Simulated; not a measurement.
# Sc5Sn6LaFe4, r2SCAN: a self-consistent calculation at fixed positions

Program: an electronic-structure code (development build), plane waves with its own PAW datasets. The cell is a crystal's, with a point defect. It was generated, and needn't be a real material.

## Input

Lengths are in Å, energies in eV and positions fractional. Keys for the starting density, mixing and convergence are left out.

```yaml
crystal:
  lattice:
    - [4.433979, -0.091955, -0.118876]
    - [2.328946, -5.354808, -0.166703]
    - [0.386041, -0.286104, -14.15327]
  atoms:
    - { symbol: Sc, position: [0.151043, 0.774952, 0.752917] }
    - { symbol: Sc, position: [0.850642, 0.300796, 0.231625] }
    - { symbol: Sn, position: [0.82113, 0.324748, 0.72881] }
    - { symbol: Sn, position: [0.211256, 0.673621, 0.252366] }
    - { symbol: Sn, position: [0.106185, 0.784491, 0.940914] }
    - { symbol: Sn, position: [0.848964, 0.302424, 0.469766] }
    - { symbol: Sn, position: [0.884922, 0.183777, 0.049525] }
    - { symbol: Sn, position: [0.077106, 0.797217, 0.54262] }
    - { symbol: La, position: [0.430612, 0.16765, 0.907645] }
    - { symbol: Sc, position: [0.561293, 0.849771, 0.394706] }
    - { symbol: Sc, position: [0.630034, 0.811788, 0.119955] }
    - { symbol: Sc, position: [0.381824, 0.18928, 0.609968] }
    - { symbol: Fe, position: [0.72691, 0.57187, 0.907427] }
    - { symbol: Fe, position: [0.295234, 0.440132, 0.40587] }
    - { symbol: Fe, position: [0.339846, 0.392405, 0.108487] }
    - { symbol: Fe, position: [0.738284, 0.606883, 0.590573] }
kpoints:
  mp_grid: { grid: [5, 4, 2], shift: [0.5, 0.5, 0.5] }
magnetization:
  spin_polarized: false
scf:
  occupations: { method: fermi_dirac }
  lower_state_search: "off"
hamiltonian:
  pseudopotentials: { kind: paw }
  xc: r2scan
basis:
  ecutwfc: 500
```

## Result

- Free energy: -71142.0262 eV per cell, -4446.3766 eV per atom (its zero depends on the PAW datasets)
- Energy extrapolated to zero smearing: -71141.7256 eV per cell
- Valence electrons: 214
- k-points at the start of the run: 20
- Spin: not polarised

Electrons near each atom are the smooth valence density's integral over a sphere (radii in Å: Sc 1.40, Sn 1.40, La 1.40, Fe 1.40). The spheres may overlap, only waves up to 11 Å⁻¹ are summed, and the values aren't ionic charges.

| Atom | Electrons |
|---|---|
| Sc 1 | 9.44 |
| Sc 2 | 9.50 |
| Sn 3 | 12.53 |
| Sn 4 | 12.56 |
| Sn 5 | 12.68 |
| Sn 6 | 12.61 |
| Sn 7 | 12.72 |
| Sn 8 | 12.59 |
| La 9 | 8.40 |
| Sc 10 | 9.35 |
| Sc 11 | 9.42 |
| Sc 12 | 9.47 |
| Fe 13 | 15.62 |
| Fe 14 | 15.78 |
| Fe 15 | 15.75 |
| Fe 16 | 16.05 |

Long-wave Fourier components of the smooth valence density, as its integral over the cell times exp(-iG·r), in electrons:

| h k l | d, Å | Re | Im |
|---|---|---|---|
| 0 0 1 | 14.130 | -2.50 | -1.13 |
| 0 0 2 | 7.065 | 27.3 | -7.65 |
| 0 1 0 | 5.302 | -38.1 | 2.49 |
| 0 1 1 | 5.029 | 0.55 | 2.55 |
| 0 1 -1 | 4.902 | 14.4 | -7.97 |
| 0 0 3 | 4.710 | -7.25 | 5.01 |
| 0 1 2 | 4.322 | -8.78 | -4.35 |
| 0 1 -2 | 4.164 | 13.1 | 2.53 |
| 1 1 0 | 4.144 | 15.6 | -0.31 |
| 1 1 1 | 4.048 | 25.1 | 1.96 |
| 1 0 0 | 4.028 | 8.86 | 6.42 |
| 1 1 -1 | 3.909 | -10.6 | 3.83 |
| 1 0 1 | 3.908 | -18.5 | 12.1 |
| 1 0 -1 | 3.840 | 15.9 | -7.94 |

This state isn't known to be the ground state.
